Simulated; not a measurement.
# Sn2Zr6, revPBE: a self-consistent calculation at fixed positions

Program: an electronic-structure code (development build), plane waves with its own PAW datasets. The cell is a known structure type with other elements put in, at an estimated volume, with no exact symmetry. It was generated, and needn't be a real material.

## Input

Lengths are in Å, energies in eV and positions fractional. Keys for the starting density, mixing and convergence are left out.

```yaml
crystal:
  lattice:
    - [5.57060239, 0.00145563, 0.00272981]
    - [0.00145563, 5.5671289, -0.0005999]
    - [0.00272981, -0.0005999, 5.57303969]
  atoms:
    - { symbol: Sn, position: [0.976629, 0.963722, 0.026305] }
    - { symbol: Sn, position: [0.51043, 0.477342, 0.529286] }
    - { symbol: Zr, position: [0.269315, 0.022774, 0.503394] }
    - { symbol: Zr, position: [0.48801, 0.765273, 0.004613] }
    - { symbol: Zr, position: [0.74396, 0.02107, 0.433295] }
    - { symbol: Zr, position: [0.51211, 0.261801, 0.992744] }
    - { symbol: Zr, position: [0.008491, 0.487431, 0.739324] }
    - { symbol: Zr, position: [0.983326, 0.529375, 0.236925] }
kpoints:
  mp_grid: { grid: [3, 3, 3], shift: [0.0, 0.0, 0.0] }
magnetization:
  spin_polarized: false
scf:
  occupations: { method: fermi_dirac }
  lower_state_search: "off"
hamiltonian:
  pseudopotentials: { kind: paw }
  xc: revpbe
basis:
  ecutwfc: 420
```

## Result

- Free energy: -37193.7746 eV per cell, -4649.2218 eV per atom (its zero depends on the PAW datasets)
- Energy extrapolated to zero smearing: -37193.6115 eV per cell
- Valence electrons: 100
- k-points at the start of the run: 14
- Spin: not polarised

Electrons near each atom are the smooth valence density's integral over a sphere (radii in Å: Sn 1.40, Zr 1.40). The spheres may overlap, only waves up to 11 Å⁻¹ are summed, and the values aren't ionic charges.

| Atom | Electrons |
|---|---|
| Sn 1 | 12.59 |
| Sn 2 | 12.53 |
| Zr 3 | 10.16 |
| Zr 4 | 10.19 |
| Zr 5 | 10.31 |
| Zr 6 | 10.21 |
| Zr 7 | 10.14 |
| Zr 8 | 10.23 |

Long-wave Fourier components of the smooth valence density, as its integral over the cell times exp(-iG·r), in electrons:

| h k l | d, Å | Re | Im |
|---|---|---|---|
| 0 0 1 | 5.573 | 1.01 | -3.35 |
| 1 0 0 | 5.571 | -1.64 | 3.09 |
| 0 1 0 | 5.567 | 0.05 | -0.67 |
| 1 0 1 | 3.942 | 10.0 | -1.96 |
| 0 1 -1 | 3.939 | 1.73 | 12.5 |
| 1 1 0 | 3.939 | 3.40 | 5.08 |
| 0 1 1 | 3.938 | 7.49 | -0.73 |
| 1 0 -1 | 3.938 | 0.65 | 5.00 |
| 1 -1 0 | 3.937 | 2.05 | -4.32 |
| 1 1 1 | 3.217 | 4.67 | 2.83 |
| 1 -1 1 | 3.217 | 0.57 | 1.81 |
| 1 1 -1 | 3.216 | -2.03 | 2.80 |
| 1 -1 -1 | 3.214 | -0.91 | 0.97 |
| 0 0 2 | 2.787 | 23.6 | -2.82 |

This state isn't known to be the ground state.
